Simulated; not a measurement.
# H6Cs2Be2, r2SCAN: a self-consistent calculation at fixed positions

Program: an electronic-structure code (development build), plane waves with its own PAW datasets. The cell is disordered. It was generated, and needn't be a real material.

## Input

Lengths are in Å, energies in eV and positions fractional. Keys for the starting density, mixing and convergence are left out.

```yaml
crystal:
  lattice:
    - [7.325958, 0.36396, -0.615109]
    - [0.414595, 4.94894, -0.977067]
    - [-0.617308, -0.447876, 7.217781]
  atoms:
    - { symbol: H, position: [0.573141, 0.120673, 0.174387] }
    - { symbol: H, position: [0.286774, 0.375038, 0.405867] }
    - { symbol: Cs, position: [0.431728, 0.921719, 0.681571] }
    - { symbol: Cs, position: [0.018151, 0.523243, 0.048565] }
    - { symbol: H, position: [0.792785, 0.498917, 0.653461] }
    - { symbol: H, position: [0.244986, 0.961196, 0.032049] }
    - { symbol: H, position: [0.499907, 0.231023, 0.383416] }
    - { symbol: H, position: [0.799293, 0.124223, 0.193833] }
    - { symbol: Be, position: [0.739316, 0.51555, 0.377013] }
    - { symbol: Be, position: [0.926328, 0.901247, 0.672119] }
kpoints:
  mp_grid: { grid: [3, 4, 3], shift: [0.5, 0.5, 0.0] }
magnetization:
  spin_polarized: false
scf:
  occupations: { method: fermi_dirac, width: 0.0296 }
  lower_state_search: "off"
hamiltonian:
  pseudopotentials: { kind: paw }
  xc: r2scan
basis:
  ecutwfc: 500
```

## Result

- Free energy: -11643.3107 eV per cell, -1164.3311 eV per atom (its zero depends on the PAW datasets)
- Energy extrapolated to zero smearing: -11643.3030 eV per cell
- Valence electrons: 28
- k-points at the start of the run: 18
- Spin: not polarised

Electrons near each atom are the smooth valence density's integral over a sphere (radii in Å: H 0.66, Cs 1.40, Be 1.31). The spheres may overlap, only waves up to 11 Å⁻¹ are summed, and the values aren't ionic charges.

| Atom | Electrons |
|---|---|
| H 1 | 0.46 |
| H 2 | 0.51 |
| Cs 3 | 6.68 |
| Cs 4 | 6.69 |
| H 5 | 0.56 |
| H 6 | 0.54 |
| H 7 | 0.47 |
| H 8 | 0.52 |
| Be 9 | 1.07 |
| Be 10 | 1.07 |

Long-wave Fourier components of the smooth valence density, as its integral over the cell times exp(-iG·r), in electrons:

| h k l | d, Å | Re | Im |
|---|---|---|---|
| 1 0 0 | 7.211 | 0.58 | -1.36 |
| 0 0 1 | 6.942 | 1.70 | 2.15 |
| 1 0 -1 | 5.390 | 5.97 | 3.37 |
| 0 1 0 | 4.860 | 0.10 | 1.70 |
| 1 0 1 | 4.686 | 9.17 | -4.98 |
| 0 1 -1 | 4.525 | 0.27 | -5.13 |
| 1 1 0 | 4.246 | -7.49 | -1.97 |
| 1 1 -1 | 4.211 | -7.66 | 2.97 |
| 1 -1 0 | 3.844 | -8.95 | -2.23 |
| 2 0 0 | 3.606 | 4.60 | 3.36 |
| 0 1 1 | 3.596 | -6.54 | 4.16 |
| 1 -1 1 | 3.542 | -3.49 | -1.31 |
| 0 0 2 | 3.471 | 0.32 | -5.86 |
| 2 0 -1 | 3.399 | 5.75 | -4.45 |

This state isn't known to be the ground state.
